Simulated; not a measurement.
# Ge2Cl6Rb, a composed functional: a self-consistent calculation at fixed positions

Program: an electronic-structure code (development build), plane waves with its own PAW datasets. The cell is a crystal's, with a point defect. It was generated, and needn't be a real material.

## Input

Lengths are in Å, energies in eV and positions fractional. Keys for the starting density, mixing and convergence are left out.

```yaml
crystal:
  lattice:
    - [8.035453, -0.006161, -0.226908]
    - [-0.005353, 7.053145, -0.019566]
    - [-1.799544, -0.014431, 5.603845]
  atoms:
    - { symbol: Ge, position: [0.086278, 0.257158, 0.031052] }
    - { symbol: Ge, position: [0.891908, 0.732188, 0.922858] }
    - { symbol: Cl, position: [0.103758, 0.263207, 0.649358] }
    - { symbol: Cl, position: [0.885256, 0.763503, 0.312609] }
    - { symbol: Cl, position: [0.324839, 0.981235, 0.198915] }
    - { symbol: Cl, position: [0.649173, 0.472281, 0.789885] }
    - { symbol: Cl, position: [0.67971, 0.978097, 0.806754] }
    - { symbol: Cl, position: [0.337721, 0.479923, 0.190707] }
    - { symbol: Rb, position: [0.292709, 0.754457, 0.675914] }
kpoints:
  mp_grid: { grid: [3, 3, 3], shift: [0.5, 0.0, 0.0] }
magnetization:
  spin_polarized: false
scf:
  occupations: { method: fermi_dirac, width: 0.0986 }
  lower_state_search: "off"
hamiltonian:
  pseudopotentials: { kind: paw }
  xc: { exchange: { rpbe: 0.71, b88: 0.29 }, correlation: vwn5 }
basis:
  ecutwfc: 420
```

## Result

- Free energy: -18613.8551 eV per cell, -2068.2061 eV per atom (its zero depends on the PAW datasets)
- Energy extrapolated to zero smearing: -18613.7289 eV per cell
- Valence electrons: 79
- k-points at the start of the run: 14
- Spin: not polarised

Electrons near each atom are the smooth valence density's integral over a sphere (radii in Å: Ge 1.40, Cl 1.28, Rb 1.40). The spheres may overlap, only waves up to 11 Å⁻¹ are summed, and the values aren't ionic charges.

| Atom | Electrons |
|---|---|
| Ge 1 | 12.48 |
| Ge 2 | 12.56 |
| Cl 3 | 6.22 |
| Cl 4 | 6.22 |
| Cl 5 | 6.12 |
| Cl 6 | 6.10 |
| Cl 7 | 6.17 |
| Cl 8 | 6.15 |
| Rb 9 | 7.44 |

Long-wave Fourier components of the smooth valence density, as its integral over the cell times exp(-iG·r), in electrons:

| h k l | d, Å | Re | Im |
|---|---|---|---|
| 1 0 0 | 7.581 | 15.9 | -5.73 |
| 0 1 0 | 7.053 | -1.71 | 7.07 |
| 0 0 1 | 5.551 | 21.1 | 8.71 |
| 1 0 -1 | 5.419 | 22.4 | 3.48 |
| 1 -1 0 | 5.172 | 13.8 | 2.78 |
| 1 1 0 | 5.156 | -14.3 | -2.41 |
| 0 1 -1 | 4.374 | 2.39 | -1.35 |
| 0 1 1 | 4.350 | -5.04 | -4.09 |
| 1 1 -1 | 4.304 | -14.4 | -3.12 |
| 1 -1 -1 | 4.290 | 12.5 | 4.15 |
| 1 0 1 | 3.903 | 0.91 | 3.31 |
| 2 0 0 | 3.791 | -4.75 | 3.72 |
| 2 0 -1 | 3.768 | -8.37 | 3.08 |
| 0 2 0 | 3.526 | -17.3 | 5.02 |

This state isn't known to be the ground state.
